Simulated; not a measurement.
# K6H6, r2SCAN: a self-consistent calculation at fixed positions

Program: an electronic-structure code (development build), plane waves with its own PAW datasets. The cell is a slab in vacuum. It was generated, and needn't be a real material.

## Input

Lengths are in Å, energies in eV and positions fractional. Keys for the starting density, mixing and convergence are left out.

```yaml
crystal:
  lattice:
    - [3.996735, 0.0, 0.0]
    - [7.4e-05, -3.997333, 0.0]
    - [0.0, 0.0, 26.403641]
  atoms:
    - { symbol: K, position: [0.748543, 0.245126, 0.051554] }
    - { symbol: K, position: [0.266539, 0.753453, 0.158629] }
    - { symbol: K, position: [0.748455, 0.246518, 0.268302] }
    - { symbol: K, position: [0.247139, 0.754921, 0.372826] }
    - { symbol: K, position: [0.752114, 0.250994, 0.482584] }
    - { symbol: K, position: [0.241205, 0.749911, 0.588857] }
    - { symbol: H, position: [0.241469, 0.748403, 0.051877] }
    - { symbol: H, position: [0.757197, 0.259025, 0.161499] }
    - { symbol: H, position: [0.241513, 0.734339, 0.267049] }
    - { symbol: H, position: [0.749024, 0.231011, 0.37284] }
    - { symbol: H, position: [0.263149, 0.746755, 0.481649] }
    - { symbol: H, position: [0.741209, 0.248768, 0.589264] }
kpoints:
  mp_grid: { grid: [5, 5, 1], shift: [0.5, 0.5, 0.0] }
magnetization:
  spin_polarized: false
scf:
  occupations: { method: fermi_dirac }
  lower_state_search: "off"
hamiltonian:
  pseudopotentials: { kind: paw }
  xc: r2scan
basis:
  ecutwfc: 500
```

## Result

- Free energy: -9353.6996 eV per cell, -779.4750 eV per atom (its zero depends on the PAW datasets)
- Energy extrapolated to zero smearing: -9353.6996 eV per cell
- Valence electrons: 60
- k-points at the start of the run: 13
- Spin: not polarised

Electrons near each atom are the smooth valence density's integral over a sphere (radii in Å: K 1.40, H 0.66). The spheres may overlap, only waves up to 11 Å⁻¹ are summed, and the values aren't ionic charges.

| Atom | Electrons |
|---|---|
| K 1 | 7.82 |
| K 2 | 7.83 |
| K 3 | 7.84 |
| K 4 | 7.83 |
| K 5 | 7.83 |
| K 6 | 7.82 |
| H 7 | 0.61 |
| H 8 | 0.61 |
| H 9 | 0.61 |
| H 10 | 0.61 |
| H 11 | 0.61 |
| H 12 | 0.61 |

Long-wave Fourier components of the smooth valence density, as its integral over the cell times exp(-iG·r), in electrons:

| h k l | d, Å | Re | Im |
|---|---|---|---|
| 0 0 1 | 26.404 | -11.6 | -24.3 |
| 0 0 2 | 13.202 | 7.71 | -9.39 |
| 0 0 3 | 8.801 | -1.84 | -0.34 |
| 0 0 4 | 6.601 | -1.76 | -9.43 |
| 0 0 5 | 5.281 | 3.63 | -2.59 |
| 0 0 6 | 4.401 | -2.25 | -1.46 |
| 0 1 0 | 3.997 | 0.55 | 0.00 |
| 1 0 0 | 3.997 | -0.22 | 0.05 |
| 0 1 1 | 3.952 | -1.94 | -4.58 |
| 0 1 -1 | 3.952 | 2.02 | -3.84 |
| 1 0 1 | 3.952 | 1.38 | 4.80 |
| 1 0 -1 | 3.952 | -2.63 | 3.64 |
| 0 1 2 | 3.826 | 3.27 | -3.80 |
| 0 1 -2 | 3.826 | -3.24 | -4.06 |

This state isn't known to be the ground state.
